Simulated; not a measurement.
# Sr2O6NH3, r2SCAN: a self-consistent calculation at fixed positions

Program: an electronic-structure code (development build), plane waves with its own PAW datasets. The cell is strained, with displaced atoms. It was generated, and needn't be a real material.

## Input

Lengths are in Å, energies in eV and positions fractional. Keys for the starting density, mixing and convergence are left out.

```yaml
crystal:
  lattice:
    - [3.125962, 5.627781, -0.018149]
    - [-3.385093, 5.777391, 0.062461]
    - [-0.043438, 0.013786, 3.708322]
  atoms:
    - { symbol: Sr, position: [0.667516, 0.66273, 0.006621] }
    - { symbol: Sr, position: [0.338038, 0.331738, 2.6e-05] }
    - { symbol: O, position: [0.99753, 0.196573, 0.998552] }
    - { symbol: O, position: [0.186872, 0.815515, 0.998215] }
    - { symbol: O, position: [0.810888, 0.00127, 0.001178] }
    - { symbol: "N", position: [0.006621, 0.002292, 0.000713] }
    - { symbol: O, position: [0.451958, 0.006457, 0.498589] }
    - { symbol: O, position: [0.996844, 0.553781, 0.494157] }
    - { symbol: O, position: [0.550071, 0.447591, 0.493284] }
    - { symbol: H, position: [0.304781, 0.99914, 0.48656] }
    - { symbol: H, position: [0.989351, 0.707213, 0.494189] }
    - { symbol: H, position: [0.692633, 0.301805, 0.503631] }
kpoints:
  mp_grid: { grid: [3, 3, 5], shift: [0.5, 0.0, 0.5] }
magnetization:
  spin_polarized: false
scf:
  occupations: { method: fermi_dirac }
  lower_state_search: "off"
hamiltonian:
  pseudopotentials: { kind: paw }
  xc: r2scan
basis:
  ecutwfc: 500
```

## Result

- Free energy: -10958.7523 eV per cell, -913.2294 eV per atom (its zero depends on the PAW datasets)
- Energy extrapolated to zero smearing: -10958.7523 eV per cell
- Valence electrons: 64
- k-points at the start of the run: 23
- Spin: not polarised

Electrons near each atom are the smooth valence density's integral over a sphere (radii in Å: Sr 1.40, O 0.95, N 1.02, H 0.66). The spheres may overlap, only waves up to 11 Å⁻¹ are summed, and the values aren't ionic charges.

| Atom | Electrons |
|---|---|
| Sr 1 | 8.01 |
| Sr 2 | 8.01 |
| O 3 | 5.97 |
| O 4 | 6.13 |
| O 5 | 6.00 |
| N 6 | 6.85 |
| O 7 | 5.83 |
| O 8 | 5.82 |
| O 9 | 5.88 |
| H 10 | 1.06 |
| H 11 | 0.98 |
| H 12 | 1.14 |

Long-wave Fourier components of the smooth valence density, as its integral over the cell times exp(-iG·r), in electrons:

| h k l | d, Å | Re | Im |
|---|---|---|---|
| 0 1 0 | 5.763 | 1.15 | -0.59 |
| 1 1 0 | 5.698 | 1.25 | 0.05 |
| 1 0 0 | 5.542 | 1.09 | 0.34 |
| 0 0 1 | 3.707 | 12.5 | -0.70 |
| 1 2 0 | 3.347 | 7.35 | -1.58 |
| 1 -1 0 | 3.252 | 7.27 | -2.72 |
| 2 1 0 | 3.217 | 7.15 | 0.99 |
| 0 1 1 | 3.153 | 10.2 | 0.21 |
| 1 1 1 | 3.117 | 10.2 | -0.45 |
| 1 0 -1 | 3.106 | 9.91 | -0.31 |
| 1 1 -1 | 3.098 | 10.4 | -0.79 |
| 0 1 -1 | 3.084 | 9.76 | -0.51 |
| 1 0 1 | 3.058 | 10.4 | 0.06 |
| 0 2 0 | 2.882 | 7.50 | -0.19 |

This state isn't known to be the ground state.
